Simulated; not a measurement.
# S2CoSc, a composed functional: a self-consistent calculation at fixed positions

Program: an electronic-structure code (development build), plane waves with its own PAW datasets. The cell is a known structure type with other elements put in, at an estimated volume. It was generated, and needn't be a real material.

## Input

Lengths are in Å, energies in eV and positions fractional. Keys for the starting density, mixing and convergence are left out.

```yaml
crystal:
  lattice:
    - [1.844264, 3.194356, 0.0]
    - [-1.844264, 3.194356, 0.0]
    - [0.0, 0.0, 6.024869]
  atoms:
    - { symbol: S, position: [0.3333, 0.3334, 0.776], spin: 0.0 }
    - { symbol: S, position: [0.6667, 0.6666, 0.2542], spin: 0.0 }
    - { symbol: Co, position: [0.3333, 0.3334, 0.4126], spin: 3.0 }
    - { symbol: Sc, position: [0.0, 0.0, 0.0], spin: 0.0 }
kpoints:
  mp_grid: { grid: [3, 3, 2], shift: [0, 0, 0] }
magnetization:
  spin_polarized: true
scf:
  occupations: { method: fermi_dirac }
hamiltonian:
  pseudopotentials: { kind: paw }
  xc: { exchange: pbe, correlation: pbe, exx: { coeff: 0.059 } }
basis:
  ecutwfc: 420
```

## Result

The hybrid ran on the mesh above. Its free energy and density were then corrected to a 6×6×3 mesh, by adding the change that a PBE run showed between the two meshes.

- Free energy: -9070.8556 eV per cell, -2267.7139 eV per atom (its zero depends on the PAW datasets)
- Valence electrons: 40
- k-points at the start of the run: 8
- Spin: collinear
- Total spin moment of the cell: about 2.0 μB

Electrons near each atom are the smooth valence density's integral over a sphere (radii in Å: S 1.32, Co 1.39, Sc 1.40). The spheres may overlap, only waves up to 11 Å⁻¹ are summed, and the values aren't ionic charges. The spin moments are the program's own, from other spheres that don't overlap.

| Atom | Electrons | Spin moment, μB |
|---|---|---|
| S 1 | 5.58 | 0.03 |
| S 2 | 5.60 | 0.08 |
| Co 3 | 16.69 | 1.80 |
| Sc 4 | 9.64 | -0.03 |

Long-wave Fourier components of the smooth valence density, as its integral over the cell times exp(-iG·r), in electrons:

| h k l | d, Å | Re | Im |
|---|---|---|---|
| 0 0 1 | 6.025 | -3.37 | -8.13 |
| 0 1 0 | 3.194 | -2.83 | -11.2 |
| 1 0 0 | 3.194 | -2.83 | -11.2 |
| 1 1 0 | 3.194 | -2.83 | 11.2 |
| 0 0 2 | 3.012 | 6.82 | 12.2 |
| 0 1 1 | 2.822 | 9.51 | 11.8 |
| 0 1 -1 | 2.822 | 12.4 | 5.38 |
| 1 0 1 | 2.822 | 9.51 | 11.8 |
| 1 0 -1 | 2.822 | 12.4 | 5.38 |
| 1 1 1 | 2.822 | 12.4 | -5.38 |
| 1 1 -1 | 2.822 | 9.51 | -11.8 |
| 0 1 2 | 2.192 | 11.7 | -8.92 |
| 0 1 -2 | 2.192 | -4.94 | 0.72 |
| 1 0 2 | 2.192 | 11.7 | -8.92 |

This state isn't known to be the ground state.
